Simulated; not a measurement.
# YbGe2Co2, PBE: a self-consistent calculation at fixed positions

Program: an electronic-structure code (development build), plane waves with its own PAW datasets. The cell is a known structure type with other elements put in, at an estimated volume. It was generated, and needn't be a real material.

## Input

Lengths are in Å, energies in eV and positions fractional. Keys for the starting density, mixing and convergence are left out.

```yaml
crystal:
  lattice:
    - [0.0, 3.91994378, 0.0]
    - [3.91994378, 0.0, 0.0]
    - [1.95997189, 1.95997189, -4.97455578]
  atoms:
    - { symbol: Yb, position: [0.0, 0.0, 0.0] }
    - { symbol: Ge, position: [0.3725, 0.3725, 0.255] }
    - { symbol: Ge, position: [0.6275, 0.6275, 0.745] }
    - { symbol: Co, position: [0.75, 0.25, 0.5] }
    - { symbol: Co, position: [0.25, 0.75, 0.5] }
kpoints:
  mp_grid: { grid: [5, 5, 4], shift: [0.5, 0.5, 0.0] }
magnetization:
  spin_polarized: true
scf:
  occupations: { method: fermi_dirac }
hamiltonian:
  pseudopotentials: { kind: paw }
  xc: pbe
basis:
  ecutwfc: 420
```

## Result

- Free energy: -32639.8863 eV per cell, -6527.9773 eV per atom (its zero depends on the PAW datasets)
- Energy extrapolated to zero smearing: -32639.7992 eV per cell
- Valence electrons: 86
- k-points at the start of the run: 33
- Spin: collinear, with every site's spin moment under 0.01 μB

Electrons near each atom are the smooth valence density's integral over a sphere (radii in Å: Yb 1.40, Ge 1.40, Co 1.39). The spheres may overlap, only waves up to 11 Å⁻¹ are summed, and the values aren't ionic charges.

| Atom | Electrons |
|---|---|
| Yb 1 | 22.14 |
| Ge 2 | 13.45 |
| Ge 3 | 13.45 |
| Co 4 | 16.98 |
| Co 5 | 16.98 |

Long-wave Fourier components of the smooth valence density, as its integral over the cell times exp(-iG·r), in electrons:

| h k l | d, Å | Re | Im |
|---|---|---|---|
| 0 0 1 | 4.975 | -10.6 | 0.00 |
| 0 1 0 | 3.647 | 3.31 | 0.00 |
| 0 1 1 | 3.647 | 3.31 | 0.00 |
| 1 0 0 | 3.647 | 3.31 | 0.00 |
| 1 0 1 | 3.647 | 3.31 | 0.00 |
| 1 1 1 | 2.772 | 9.88 | 0.00 |
| 1 -1 0 | 2.772 | 9.87 | 0.00 |
| 0 1 2 | 2.532 | 27.5 | 0.00 |
| 0 1 -1 | 2.532 | 27.5 | 0.00 |
| 1 0 2 | 2.532 | 27.5 | 0.00 |
| 1 0 -1 | 2.532 | 27.5 | 0.00 |
| 0 0 2 | 2.487 | 19.7 | 0.00 |
| 1 1 0 | 2.421 | 35.8 | 0.00 |
| 1 1 2 | 2.421 | 35.8 | 0.00 |

This state isn't known to be the ground state.
